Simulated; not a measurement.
# TlCs2Se6Bi, r2SCAN: a self-consistent calculation at fixed positions

Program: an electronic-structure code (development build), plane waves with its own PAW datasets. The cell is a known structure type with other elements put in, then strained and with its atoms displaced. It was generated, and needn't be a real material.

## Input

Lengths are in Å, energies in eV and positions fractional. Keys for the starting density, mixing and convergence are left out.

```yaml
crystal:
  lattice:
    - [-0.012137, 5.484926, 5.48203]
    - [5.483432, -0.009698, 5.479591]
    - [5.478536, 5.477591, -0.004803]
  atoms:
    - { symbol: Tl, position: [0.518117, 0.503714, 0.495501] }
    - { symbol: Cs, position: [0.280988, 0.262794, 0.230573] }
    - { symbol: Cs, position: [0.761274, 0.718254, 0.764886] }
    - { symbol: Se, position: [0.798705, 0.215464, 0.208535] }
    - { symbol: Se, position: [0.205767, 0.793561, 0.228339] }
    - { symbol: Se, position: [0.246095, 0.778743, 0.757479] }
    - { symbol: Se, position: [0.765535, 0.226596, 0.761959] }
    - { symbol: Se, position: [0.213421, 0.210796, 0.775966] }
    - { symbol: Se, position: [0.777951, 0.730209, 0.256088] }
    - { symbol: Bi, position: [0.97367, 0.982266, 0.020866] }
kpoints:
  mp_grid: { grid: [3, 3, 3], shift: [0.0, 0.0, 0.5] }
magnetization:
  spin_polarized: false
scf:
  occupations: { method: gaussian, width: 0.0521 }
  lower_state_search: "off"
hamiltonian:
  pseudopotentials: { kind: paw }
  xc: r2scan
basis:
  ecutwfc: 500
```

## Result

- Free energy: -68110.7235 eV per cell, -6811.0724 eV per atom (its zero depends on the PAW datasets)
- Energy extrapolated to zero smearing: -68110.7117 eV per cell
- Valence electrons: 142
- k-points at the start of the run: 14
- Spin: not polarised

Electrons near each atom are the smooth valence density's integral over a sphere (radii in Å: Tl 1.40, Cs 1.40, Se 1.40, Bi 1.40). The spheres may overlap, only waves up to 11 Å⁻¹ are summed, and the values aren't ionic charges.

| Atom | Electrons |
|---|---|
| Tl 1 | 11.19 |
| Cs 2 | 6.68 |
| Cs 3 | 6.68 |
| Se 4 | 15.12 |
| Se 5 | 15.01 |
| Se 6 | 14.92 |
| Se 7 | 14.98 |
| Se 8 | 14.88 |
| Se 9 | 15.11 |
| Bi 10 | 13.29 |

Long-wave Fourier components of the smooth valence density, as its integral over the cell times exp(-iG·r), in electrons:

| h k l | d, Å | Re | Im |
|---|---|---|---|
| 1 0 0 | 6.343 | 16.7 | 3.44 |
| 0 1 0 | 6.339 | 13.2 | 1.61 |
| 0 0 1 | 6.331 | 12.2 | -1.54 |
| 1 1 1 | 6.324 | 16.4 | 3.70 |
| 0 1 1 | 5.487 | 39.7 | -2.94 |
| 1 0 1 | 5.486 | 39.0 | -5.29 |
| 1 1 0 | 5.483 | 39.0 | -5.71 |
| 1 -1 0 | 3.886 | 5.57 | -5.69 |
| 1 0 -1 | 3.881 | 4.38 | 4.63 |
| 0 1 -1 | 3.879 | 4.00 | -4.70 |
| 2 1 1 | 3.877 | 4.33 | -11.2 |
| 1 2 1 | 3.876 | 5.07 | -5.93 |
| 1 1 2 | 3.874 | 3.98 | -4.99 |
| 1 -1 -1 | 3.312 | 1.32 | 6.00 |

This state isn't known to be the ground state.
